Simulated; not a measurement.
# Cd2Sc2F12, a composed functional: a self-consistent calculation at fixed positions

Program: an electronic-structure code (development build), plane waves with its own PAW datasets. The cell is a known structure type with other elements put in, then strained and with its atoms displaced. It was generated, and needn't be a real material.

## Input

Lengths are in Å, energies in eV and positions fractional. Keys for the starting density, mixing and convergence are left out.

```yaml
crystal:
  lattice:
    - [4.923013, 0.020799, -0.042765]
    - [0.020799, 5.386922, 0.200336]
    - [-0.063431, 0.297142, 7.371563]
  atoms:
    - { symbol: Cd, position: [0.992677, 0.01708, 0.498024] }
    - { symbol: Cd, position: [0.007996, 0.995492, 0.019937] }
    - { symbol: Sc, position: [0.487253, 0.512885, 0.75981] }
    - { symbol: Sc, position: [0.482769, 0.488397, 0.24771] }
    - { symbol: F, position: [0.217869, 0.278824, 0.306628] }
    - { symbol: F, position: [0.740912, 0.204572, 0.839331] }
    - { symbol: F, position: [0.801831, 0.746082, 0.330904] }
    - { symbol: F, position: [0.248011, 0.799747, 0.818659] }
    - { symbol: F, position: [0.794082, 0.738987, 0.680028] }
    - { symbol: F, position: [0.261841, 0.790384, 0.173056] }
    - { symbol: F, position: [0.199554, 0.275807, 0.667226] }
    - { symbol: F, position: [0.710807, 0.238511, 0.183518] }
    - { symbol: F, position: [0.332631, 0.669446, 0.494045] }
    - { symbol: F, position: [0.333, 0.371306, 0.994655] }
    - { symbol: F, position: [0.641749, 0.312574, 0.491505] }
    - { symbol: F, position: [0.693246, 0.646907, 0.992426] }
kpoints:
  mp_grid: { grid: [4, 4, 3], shift: [0.5, 0.5, 0.0] }
magnetization:
  spin_polarized: false
scf:
  occupations: { method: fermi_dirac }
  lower_state_search: "off"
hamiltonian:
  pseudopotentials: { kind: paw }
  xc: { exchange: { b88: 0.18, slater: 0.82 }, correlation: lyp }
basis:
  ecutwfc: 420
```

## Result

- Free energy: -29847.1536 eV per cell, -1865.4471 eV per atom (its zero depends on the PAW datasets)
- Energy extrapolated to zero smearing: -29846.9195 eV per cell
- Valence electrons: 146
- k-points at the start of the run: 24
- Spin: not polarised

Electrons near each atom are the smooth valence density's integral over a sphere (radii in Å: Cd 1.40, Sc 1.40, F 0.96). The spheres may overlap, only waves up to 11 Å⁻¹ are summed, and the values aren't ionic charges.

| Atom | Electrons |
|---|---|
| Cd 1 | 18.56 |
| Cd 2 | 18.72 |
| Sc 3 | 10.08 |
| Sc 4 | 10.83 |
| F 5 | 6.75 |
| F 6 | 6.62 |
| F 7 | 6.58 |
| F 8 | 6.63 |
| F 9 | 6.62 |
| F 10 | 6.71 |
| F 11 | 6.61 |
| F 12 | 6.67 |
| F 13 | 6.59 |
| F 14 | 6.68 |
| F 15 | 6.61 |
| F 16 | 6.61 |

Long-wave Fourier components of the smooth valence density, as its integral over the cell times exp(-iG·r), in electrons:

| h k l | d, Å | Re | Im |
|---|---|---|---|
| 0 0 1 | 7.355 | 1.01 | -3.17 |
| 0 1 0 | 5.374 | 5.80 | -1.19 |
| 1 0 0 | 4.922 | 8.76 | -2.11 |
| 0 1 1 | 4.509 | -2.19 | 1.21 |
| 0 1 -1 | 4.187 | 3.12 | 2.86 |
| 1 0 -1 | 4.125 | -2.29 | -0.52 |
| 1 0 1 | 4.058 | -3.85 | -0.79 |
| 0 0 2 | 3.677 | 10.5 | -0.78 |
| 1 1 0 | 3.647 | 49.8 | 4.49 |
| 1 -1 0 | 3.614 | 47.8 | 0.35 |
| 1 -1 -1 | 3.330 | 0.32 | -3.28 |
| 1 1 1 | 3.320 | 6.59 | -3.63 |
| 1 1 -1 | 3.217 | 1.94 | 1.69 |
| 1 -1 1 | 3.163 | -4.58 | -5.70 |

This state isn't known to be the ground state.
